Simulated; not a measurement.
# Cr2AlB2, a composed functional: a self-consistent calculation at fixed positions

Program: an electronic-structure code (development build), plane waves with its own PAW datasets. The cell is strained, with displaced atoms. It was generated, and needn't be a real material.

## Input

Lengths are in Å, energies in eV and positions fractional. Keys for the starting density, mixing and convergence are left out.

```yaml
crystal:
  lattice:
    - [2.976381, -0.029267, 0.016029]
    - [1.543247, -5.477157, 0.039699]
    - [-0.016194, 0.017016, -2.975599]
  atoms:
    - { symbol: Cr, position: [0.10371, 0.695701, 0.937917], spin: 3.0 }
    - { symbol: Cr, position: [0.861803, 0.302741, 0.00971], spin: 3.0 }
    - { symbol: Al, position: [0.501086, 0.007227, 0.513905] }
    - { symbol: B, position: [0.250059, 0.431137, 0.527017] }
    - { symbol: B, position: [0.706777, 0.571033, 0.469912] }
kpoints:
  mp_grid: { grid: [6, 4, 6], shift: [0, 0, 0] }
magnetization:
  spin_polarized: true
scf:
  occupations: { method: fermi_dirac }
hamiltonian:
  pseudopotentials: { kind: paw }
  xc:
    exchange: pbe
    correlation: pbe
    exx: { coeff: 0.142, omega: 0.208 }
basis:
  ecutwfc: 420
```

## Result

- Free energy: -7604.2117 eV per cell, -1520.8423 eV per atom (its zero depends on the PAW datasets)
- Energy extrapolated to zero smearing: -7604.1826 eV per cell
- Valence electrons: 37
- k-points at the start of the run: 76
- Spin: collinear
- Total spin moment of the cell: about 1.0 μB

Electrons near each atom are the smooth valence density's integral over a sphere (radii in Å: Cr 1.40, Al 1.40, B 1.15). The spheres may overlap, only waves up to 11 Å⁻¹ are summed, and the values aren't ionic charges. The spin moments are the program's own, from other spheres that don't overlap.

| Atom | Electrons | Spin moment, μB |
|---|---|---|
| Cr 1 | 14.28 | 0.41 |
| Cr 2 | 14.23 | 0.52 |
| Al 3 | 2.47 | -0.02 |
| B 4 | 3.76 | -0.03 |
| B 5 | 3.68 | -0.03 |

Long-wave Fourier components of the smooth valence density, as its integral over the cell times exp(-iG·r), in electrons:

| h k l | d, Å | Re | Im |
|---|---|---|---|
| 0 1 0 | 5.462 | -10.6 | -0.09 |
| 0 0 1 | 2.975 | 14.8 | 3.08 |
| 1 1 0 | 2.886 | 6.19 | 0.78 |
| 1 0 0 | 2.857 | 12.4 | 1.39 |
| 0 2 0 | 2.731 | -11.8 | -0.20 |
| 0 1 -1 | 2.625 | -0.22 | 0.26 |
| 0 1 1 | 2.600 | -7.01 | -1.51 |
| 1 2 0 | 2.327 | -14.0 | -1.64 |
| 1 -1 0 | 2.282 | -12.5 | -1.25 |
| 1 1 -1 | 2.085 | 8.82 | -0.34 |
| 1 0 -1 | 2.068 | 7.21 | -0.45 |
| 1 1 1 | 2.058 | 2.53 | 0.72 |
| 1 0 1 | 2.053 | 11.4 | 3.19 |
| 0 2 -1 | 2.023 | -12.3 | 1.86 |

This state isn't known to be the ground state.
